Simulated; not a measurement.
# Fe2SeB2, r2SCAN: a self-consistent calculation at fixed positions

Program: an electronic-structure code (development build), plane waves with its own PAW datasets. The cell is a known structure type with other elements put in, at an estimated volume. It was generated, and needn't be a real material.

## Input

Lengths are in Å, energies in eV and positions fractional. Keys for the starting density, mixing and convergence are left out.

```yaml
crystal:
  lattice:
    - [0.0, 3.52497732, 0.0]
    - [3.52497732, 0.0, 0.0]
    - [1.76248866, 1.76248866, -4.74917644]
  atoms:
    - { symbol: Fe, position: [0.75, 0.25, 0.5] }
    - { symbol: Fe, position: [0.25, 0.75, 0.5] }
    - { symbol: Se, position: [0.0, 0.0, 0.0] }
    - { symbol: B, position: [0.375, 0.375, 0.25] }
    - { symbol: B, position: [0.625, 0.625, 0.75] }
kpoints:
  mp_grid: { grid: [5, 5, 4], shift: [0.5, 0.5, 0.0] }
magnetization:
  spin_polarized: true
  magnetic_field: 3.51
scf:
  occupations: { method: fermi_dirac }
hamiltonian:
  pseudopotentials: { kind: paw }
  xc: r2scan
basis:
  ecutwfc: 500
```

## Result

- Free energy: -14759.1101 eV per cell, -2951.8220 eV per atom (its zero depends on the PAW datasets)
- Energy extrapolated to zero smearing: -14759.0581 eV per cell
- Valence electrons: 54
- k-points at the start of the run: 33
- Spin: collinear
- Total spin moment of the cell: about 4.0 μB

Electrons near each atom are the smooth valence density's integral over a sphere (radii in Å: Fe 1.40, Se 1.40, B 1.15). The spheres may overlap, only waves up to 11 Å⁻¹ are summed, and the values aren't ionic charges. The spin moments are the program's own, from other spheres that don't overlap.

| Atom | Electrons | Spin moment, μB |
|---|---|---|
| Fe 1 | 16.13 | 2.15 |
| Fe 2 | 16.13 | 2.15 |
| Se 3 | 14.77 | 0.06 |
| B 4 | 2.74 | -0.20 |
| B 5 | 2.74 | -0.20 |

Long-wave Fourier components of the smooth valence density, as its integral over the cell times exp(-iG·r), in electrons:

| h k l | d, Å | Re | Im |
|---|---|---|---|
| 0 0 1 | 4.749 | -14.2 | 0.00 |
| 0 1 0 | 3.305 | 9.28 | 0.00 |
| 0 1 1 | 3.305 | 9.28 | 0.00 |
| 1 0 0 | 3.305 | 9.28 | 0.00 |
| 1 0 1 | 3.305 | 9.28 | 0.00 |
| 1 1 1 | 2.493 | -8.95 | 0.00 |
| 1 -1 0 | 2.493 | -8.95 | 0.00 |
| 0 0 2 | 2.375 | 27.1 | 0.00 |
| 0 1 2 | 2.356 | 10.3 | 0.00 |
| 0 1 -1 | 2.356 | 10.3 | 0.00 |
| 1 0 2 | 2.356 | 10.3 | 0.00 |
| 1 0 -1 | 2.356 | 10.3 | 0.00 |
| 1 1 0 | 2.207 | 26.8 | 0.00 |
| 1 1 2 | 2.207 | 26.8 | 0.00 |

This state isn't known to be the ground state.
